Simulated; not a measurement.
# Nb2MnBa3O9, r2SCAN: a self-consistent calculation at fixed positions

Program: an electronic-structure code (development build), plane waves with its own PAW datasets. The cell is strained, with displaced atoms. It was generated, and needn't be a real material.

## Input

Lengths are in Å, energies in eV and positions fractional. Keys for the starting density, mixing and convergence are left out.

```yaml
crystal:
  lattice:
    - [2.981203, 5.144708, -0.143539]
    - [-2.938411, 5.120009, -0.12702]
    - [-0.020302, -0.191982, 7.283693]
  atoms:
    - { symbol: Nb, position: [0.330624, 0.33456, 0.18082] }
    - { symbol: Nb, position: [0.664757, 0.663936, 0.827167] }
    - { symbol: Mn, position: [0.008255, 0.001173, 0.500283] }
    - { symbol: Ba, position: [0.996573, 0.997297, 0.995449] }
    - { symbol: Ba, position: [0.315909, 0.333336, 0.665207] }
    - { symbol: Ba, position: [0.648464, 0.674225, 0.329522] }
    - { symbol: O, position: [0.50426, 0.489679, 0.991022] }
    - { symbol: O, position: [0.001492, 0.50332, 0.004821] }
    - { symbol: O, position: [0.502522, 0.997453, 0.997256] }
    - { symbol: O, position: [0.166282, 0.166906, 0.333257] }
    - { symbol: O, position: [0.655721, 0.173717, 0.324668] }
    - { symbol: O, position: [0.178696, 0.651222, 0.313016] }
    - { symbol: O, position: [0.340023, 0.827423, 0.668885] }
    - { symbol: O, position: [0.833611, 0.827568, 0.667585] }
    - { symbol: O, position: [0.836462, 0.345006, 0.679945] }
kpoints:
  mp_grid: { grid: [4, 4, 3], shift: [0.5, 0.5, 0.5] }
magnetization:
  spin_polarized: false
scf:
  occupations: { method: fermi_dirac }
  lower_state_search: "off"
hamiltonian:
  pseudopotentials: { kind: paw }
  xc: r2scan
basis:
  ecutwfc: 500
```

## Result

- Free energy: -36060.8751 eV per cell, -2404.0583 eV per atom (its zero depends on the PAW datasets)
- Energy extrapolated to zero smearing: -36060.7671 eV per cell
- Valence electrons: 125
- k-points at the start of the run: 24
- Spin: not polarised

Electrons near each atom are the smooth valence density's integral over a sphere (radii in Å: Nb 1.40, Mn 1.40, Ba 1.40, O 0.95). The spheres may overlap, only waves up to 11 Å⁻¹ are summed, and the values aren't ionic charges.

| Atom | Electrons |
|---|---|
| Nb 1 | 11.77 |
| Nb 2 | 11.60 |
| Mn 3 | 14.29 |
| Ba 4 | 7.35 |
| Ba 5 | 7.35 |
| Ba 6 | 7.35 |
| O 7 | 5.68 |
| O 8 | 5.72 |
| O 9 | 5.72 |
| O 10 | 5.67 |
| O 11 | 5.70 |
| O 12 | 5.75 |
| O 13 | 5.70 |
| O 14 | 5.64 |
| O 15 | 5.71 |

Long-wave Fourier components of the smooth valence density, as its integral over the cell times exp(-iG·r), in electrons:

| h k l | d, Å | Re | Im |
|---|---|---|---|
| 0 0 1 | 7.276 | -2.32 | -0.03 |
| 1 0 0 | 5.145 | 2.29 | -1.53 |
| 1 1 0 | 5.127 | 2.08 | -1.13 |
| 0 1 0 | 5.109 | 1.76 | -0.05 |
| 1 1 -1 | 4.299 | -29.0 | 1.71 |
| 1 0 -1 | 4.263 | -0.90 | 0.73 |
| 0 1 -1 | 4.224 | -2.11 | 0.45 |
| 1 0 1 | 4.141 | -29.0 | 2.77 |
| 0 1 1 | 4.139 | -29.1 | 0.47 |
| 1 1 1 | 4.091 | -0.15 | 1.22 |
| 0 0 2 | 3.638 | -0.68 | 0.44 |
| 1 1 -2 | 3.043 | 3.82 | -2.05 |
| 1 0 -2 | 3.015 | 20.4 | 2.41 |
| 0 1 -2 | 2.994 | 19.9 | 0.02 |

This state isn't known to be the ground state.
